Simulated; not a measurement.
# Eu3As2, a composed functional: a self-consistent calculation at fixed positions

Program: an electronic-structure code (development build), plane waves with its own PAW datasets. The cell is a known structure type with other elements put in, then strained and with its atoms displaced. It was generated, and needn't be a real material.

## Input

Lengths are in Å, energies in eV and positions fractional. Keys for the starting density, mixing and convergence are left out.

```yaml
crystal:
  lattice:
    - [5.692323, 0.020549, -0.008615]
    - [-2.849144, 1.596469, 5.837011]
    - [2.828366, -4.895108, 0.019447]
  atoms:
    - { symbol: Eu, position: [0.015798, 0.995484, 0.989006] }
    - { symbol: Eu, position: [0.400059, 0.204292, 0.395352] }
    - { symbol: Eu, position: [0.585648, 0.808057, 0.614267] }
    - { symbol: As, position: [0.790085, 0.388045, 0.802948] }
    - { symbol: As, position: [0.231488, 0.622771, 0.195841] }
kpoints:
  mp_grid: { grid: [4, 3, 4], shift: [0.5, 0.5, 0.0] }
magnetization:
  spin_polarized: false
scf:
  occupations: { method: fermi_dirac }
  lower_state_search: "off"
hamiltonian:
  pseudopotentials: { kind: paw }
  xc: { exchange: slater, correlation: none }
basis:
  ecutwfc: 420
```

## Result

- Free energy: -34553.8702 eV per cell, -6910.7740 eV per atom (its zero depends on the PAW datasets)
- Energy extrapolated to zero smearing: -34552.6111 eV per cell
- Valence electrons: 81
- k-points at the start of the run: 24
- Spin: not polarised

Electrons near each atom are the smooth valence density's integral over a sphere (radii in Å: Eu 1.40, As 1.40). The spheres may overlap, only waves up to 11 Å⁻¹ are summed, and the values aren't ionic charges.

| Atom | Electrons |
|---|---|
| Eu 1 | 14.70 |
| Eu 2 | 14.66 |
| Eu 3 | 14.68 |
| As 4 | 13.67 |
| As 5 | 13.67 |

Long-wave Fourier components of the smooth valence density, as its integral over the cell times exp(-iG·r), in electrons:

| h k l | d, Å | Re | Im |
|---|---|---|---|
| 0 1 0 | 5.840 | 3.48 | 0.73 |
| 1 0 0 | 4.744 | -4.13 | -2.59 |
| 0 0 1 | 4.735 | 1.23 | 1.55 |
| 1 -1 1 | 4.723 | -0.29 | -2.13 |
| 1 -1 0 | 4.316 | -0.98 | -0.41 |
| 1 0 1 | 4.286 | -1.53 | 1.08 |
| 0 1 -1 | 4.262 | -0.41 | 0.23 |
| 0 1 1 | 3.283 | 1.08 | 1.98 |
| 1 1 0 | 3.265 | 5.09 | -2.00 |
| 1 -2 1 | 3.264 | 2.29 | -2.43 |
| 0 2 0 | 2.920 | -3.58 | 1.57 |
| 1 -2 0 | 2.868 | 46.6 | 0.81 |
| 1 1 1 | 2.855 | 46.2 | -2.30 |
| 2 -1 1 | 2.846 | 46.1 | -1.50 |

This state isn't known to be the ground state.
